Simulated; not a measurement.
# NaBiCs2Cl6, a composed functional: a self-consistent calculation at fixed positions

Program: an electronic-structure code (development build), plane waves with its own PAW datasets. The cell is a slab in vacuum. It was generated, and needn't be a real material.

## Input

Lengths are in Å, energies in eV and positions fractional. Keys for the starting density, mixing and convergence are left out.

```yaml
crystal:
  lattice:
    - [7.480162, 0.0, 0.0]
    - [-3.997505, -6.589282, 0.0]
    - [0.0, 0.0, 16.946857]
  atoms:
    - { symbol: Na, position: [0.051284, 0.951584, 0.046895] }
    - { symbol: Bi, position: [0.768911, 0.334814, 0.230002] }
    - { symbol: Cs, position: [0.416618, 0.652851, 0.144727] }
    - { symbol: Cs, position: [0.101657, 0.973814, 0.312867] }
    - { symbol: Cl, position: [0.381598, 0.137325, 0.126427] }
    - { symbol: Cl, position: [0.910521, 0.147397, 0.140581] }
    - { symbol: Cl, position: [0.104416, 0.463343, 0.314321] }
    - { symbol: Cl, position: [0.600683, 0.477535, 0.310267] }
    - { symbol: Cl, position: [0.615723, 0.97861, 0.308592] }
    - { symbol: Cl, position: [0.892496, 0.629723, 0.136112] }
kpoints:
  mp_grid: { grid: [3, 3, 1], shift: [0.0, 0.5, 0.0] }
magnetization:
  spin_polarized: false
scf:
  occupations: { method: fermi_dirac }
  lower_state_search: "off"
hamiltonian:
  pseudopotentials: { kind: paw }
  xc: { exchange: { rpw86: 0.2, pbe: 0.8 }, correlation: lda }
basis:
  ecutwfc: 420
```

## Result

- Free energy: -32121.9580 eV per cell, -3212.1958 eV per atom (its zero depends on the PAW datasets)
- Energy extrapolated to zero smearing: -32121.9580 eV per cell
- Valence electrons: 84
- k-points at the start of the run: 5
- Spin: not polarised

Electrons near each atom are the smooth valence density's integral over a sphere (radii in Å: Na 1.40, Bi 1.40, Cs 1.40, Cl 1.28). The spheres may overlap, only waves up to 11 Å⁻¹ are summed, and the values aren't ionic charges.

| Atom | Electrons |
|---|---|
| Na 1 | 8.27 |
| Bi 2 | 12.70 |
| Cs 3 | 6.68 |
| Cs 4 | 6.67 |
| Cl 5 | 6.24 |
| Cl 6 | 6.27 |
| Cl 7 | 6.22 |
| Cl 8 | 6.27 |
| Cl 9 | 6.22 |
| Cl 10 | 6.30 |

Long-wave Fourier components of the smooth valence density, as the integral over the cell of the density times exp(-iG·r), in electrons:

| h k l | d, Å | Re | Im |
|---|---|---|---|
| 0 0 1 | 16.947 | 18.1 | -66.5 |
| 0 0 2 | 8.473 | -29.6 | -16.0 |
| 1 -1 0 | 6.613 | -3.08 | -8.85 |
| 0 1 0 | 6.589 | 1.69 | -8.50 |
| 1 0 0 | 6.395 | 9.31 | 9.43 |
| 1 -1 1 | 6.161 | -0.10 | 1.92 |
| 1 -1 -1 | 6.161 | 9.80 | -13.3 |
| 0 1 1 | 6.141 | -3.10 | 4.54 |
| 0 1 -1 | 6.141 | 16.1 | -2.87 |
| 1 0 1 | 5.983 | 17.9 | -5.08 |
| 1 0 -1 | 5.983 | -4.48 | 2.87 |
| 0 0 3 | 5.649 | 2.30 | 1.55 |
| 1 -1 2 | 5.213 | 10.4 | -2.47 |
| 1 -1 -2 | 5.213 | 18.6 | -0.25 |

This state isn't known to be the ground state.
